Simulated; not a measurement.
# Co4Os4, PBE: a self-consistent calculation at fixed positions

Program: an electronic-structure code (development build), plane waves with its own PAW datasets. The cell is a known structure type with other elements put in, then strained and with its atoms displaced. It was generated, and needn't be a real material.

## Input

Lengths are in Å, energies in eV and positions fractional. Keys for the starting density, mixing and convergence are left out.

```yaml
crystal:
  lattice:
    - [5.545674, -0.053596, 0.007768]
    - [-0.048589, 4.945803, 0.025675]
    - [0.004552, 0.016595, 3.186997]
  atoms:
    - { symbol: Co, position: [0.191399, 0.000319, 0.264504] }
    - { symbol: Co, position: [0.787676, 0.991069, 0.754314] }
    - { symbol: Co, position: [0.703471, 0.483813, 0.737115] }
    - { symbol: Co, position: [0.303721, 0.482115, 0.246395] }
    - { symbol: Os, position: [0.581949, 0.193907, 0.229317] }
    - { symbol: Os, position: [0.441068, 0.795208, 0.752874] }
    - { symbol: Os, position: [0.06884, 0.301187, 0.745843] }
    - { symbol: Os, position: [0.924353, 0.69566, 0.279073] }
kpoints:
  mp_grid: { grid: [3, 4, 6], shift: [0.0, 0.0, 0.0] }
magnetization:
  spin_polarized: false
scf:
  occupations: { method: gaussian, width: 0.2069 }
  lower_state_search: "off"
hamiltonian:
  pseudopotentials: { kind: paw }
  xc: pbe
basis:
  ecutwfc: 420
```

## Result

- Free energy: -66028.3847 eV per cell, -8253.5481 eV per atom (its zero depends on the PAW datasets)
- Energy extrapolated to zero smearing: -66028.2663 eV per cell
- Valence electrons: 132
- k-points at the start of the run: 38
- Spin: not polarised

Electrons near each atom are the smooth valence density's integral over a sphere (radii in Å: Co 1.39, Os 1.40). The spheres may overlap, only waves up to 11 Å⁻¹ are summed, and the values aren't ionic charges.

| Atom | Electrons |
|---|---|
| Co 1 | 18.48 |
| Co 2 | 19.00 |
| Co 3 | 18.94 |
| Co 4 | 18.58 |
| Os 5 | 15.88 |
| Os 6 | 15.70 |
| Os 7 | 15.74 |
| Os 8 | 15.77 |

Long-wave Fourier components of the smooth valence density, as its integral over the cell times exp(-iG·r), in electrons:

| h k l | d, Å | Re | Im |
|---|---|---|---|
| 1 0 0 | 5.545 | -0.46 | 3.07 |
| 0 1 0 | 4.945 | -0.17 | -2.21 |
| 1 -1 0 | 3.727 | 5.38 | 0.86 |
| 1 1 0 | 3.655 | 3.21 | 0.83 |
| 0 0 1 | 3.187 | -2.19 | 0.28 |
| 2 0 0 | 2.772 | -18.6 | -2.83 |
| 1 0 1 | 2.767 | -34.4 | -1.25 |
| 1 0 -1 | 2.760 | 28.9 | 1.30 |
| 0 1 1 | 2.692 | -0.06 | -2.28 |
| 0 1 -1 | 2.666 | 1.82 | -1.59 |
| 0 2 0 | 2.473 | 21.7 | 5.02 |
| 2 -1 0 | 2.439 | 20.5 | -6.72 |
| 1 -1 -1 | 2.429 | 22.8 | 5.61 |
| 1 -1 1 | 2.415 | -25.2 | 0.29 |

This state isn't known to be the ground state.
